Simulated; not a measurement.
# Tm2Mn2Si2, r2SCAN with spin-orbit coupling: a self-consistent calculation at fixed positions

Program: an electronic-structure code (development build), plane waves with its own PAW datasets. The cell is a known structure type with other elements put in, at an estimated volume. It was generated, and needn't be a real material.

## Input

Lengths are in Å, energies in eV and positions fractional. Keys for the starting density, mixing and convergence are left out.

```yaml
crystal:
  lattice:
    - [3.888486, 0.0, 0.0]
    - [0.0, 3.888486, 0.0]
    - [0.0, 0.0, 6.93266]
  atoms:
    - { symbol: Tm, position: [0.25, 0.25, 0.661], spin: 2, spin_axis: [0.0, 0.0, 1.0] }
    - { symbol: Tm, position: [0.75, 0.75, 0.339], spin: -2, spin_axis: [0.0, 0.0, 1.0] }
    - { symbol: Mn, position: [0.75, 0.25, 0.0], spin: 4.5, spin_axis: [0.0, 0.0, 1.0] }
    - { symbol: Mn, position: [0.25, 0.75, 0.0], spin: -4.5, spin_axis: [0.0, 0.0, 1.0] }
    - { symbol: Si, position: [0.25, 0.25, 0.22] }
    - { symbol: Si, position: [0.75, 0.75, 0.78] }
kpoints:
  mp_grid: { grid: [5, 5, 3], shift: [0.5, 0.5, 0.0] }
magnetization:
  noncollinear: true
  spin_orbit: true
scf:
  occupations: { method: fermi_dirac }
hamiltonian:
  pseudopotentials: { kind: paw_fr }
  xc: r2scan
basis:
  ecutwfc: 500
```

## Result

- Free energy: -34887.0176 eV per cell, -5814.5029 eV per atom (its zero depends on the PAW datasets)
- Energy extrapolated to zero smearing: -34886.9030 eV per cell
- Valence electrons: 84
- k-points at the start of the run: 22
- Spin: spinor wavefunctions
- Total spin moment of the cell: about (0.0, 0.0, 0.0) μB

Electrons near each atom are the smooth valence density's integral over a sphere (radii in Å: Tm 1.40, Mn 1.40, Si 1.40). The spheres may overlap, only waves up to 11 Å⁻¹ are summed, and the values aren't ionic charges. The spin moments are the program's own, under a smooth weight round each atom that overlaps its neighbours', so an atom can show some of a neighbour's spin and they needn't add up to the total.

| Atom | Electrons | Spin moment (x, y, z), μB |
|---|---|---|
| Tm 1 | 20.90 | 0.00, 0.00, 1.61 |
| Tm 2 | 20.90 | 0.00, 0.00, -1.61 |
| Mn 3 | 14.66 | 0.00, 0.00, 3.10 |
| Mn 4 | 14.66 | 0.00, 0.00, -3.10 |
| Si 5 | 3.71 | 0.00, 0.00, 0.00 |
| Si 6 | 3.71 | 0.00, 0.00, 0.00 |

Long-wave Fourier components of the smooth valence density, as the integral over the cell of the density times exp(-iG·r), in electrons:

| h k l | d, Å | Re | Im |
|---|---|---|---|
| 0 0 1 | 6.933 | 6.64 | 0.00 |
| 0 0 2 | 3.466 | 4.62 | 0.00 |
| 0 1 1 | 3.391 | 25.4 | 0.00 |
| 0 1 -1 | 3.391 | -25.4 | 0.00 |
| 1 0 1 | 3.391 | 25.4 | 0.00 |
| 1 0 -1 | 3.391 | -25.4 | 0.00 |
| 1 1 0 | 2.750 | -11.7 | 0.00 |
| 1 -1 0 | 2.750 | 11.7 | 0.00 |
| 0 1 2 | 2.587 | -26.1 | 0.00 |
| 0 1 -2 | 2.587 | 26.1 | 0.00 |
| 1 0 2 | 2.587 | -26.1 | 0.00 |
| 1 0 -2 | 2.587 | 26.1 | 0.00 |
| 1 1 1 | 2.556 | 33.3 | 0.00 |
| 1 1 -1 | 2.556 | 33.3 | 0.00 |

This state isn't known to be the ground state. An open f shell has many self-consistent states, and a run often ends in a higher one.
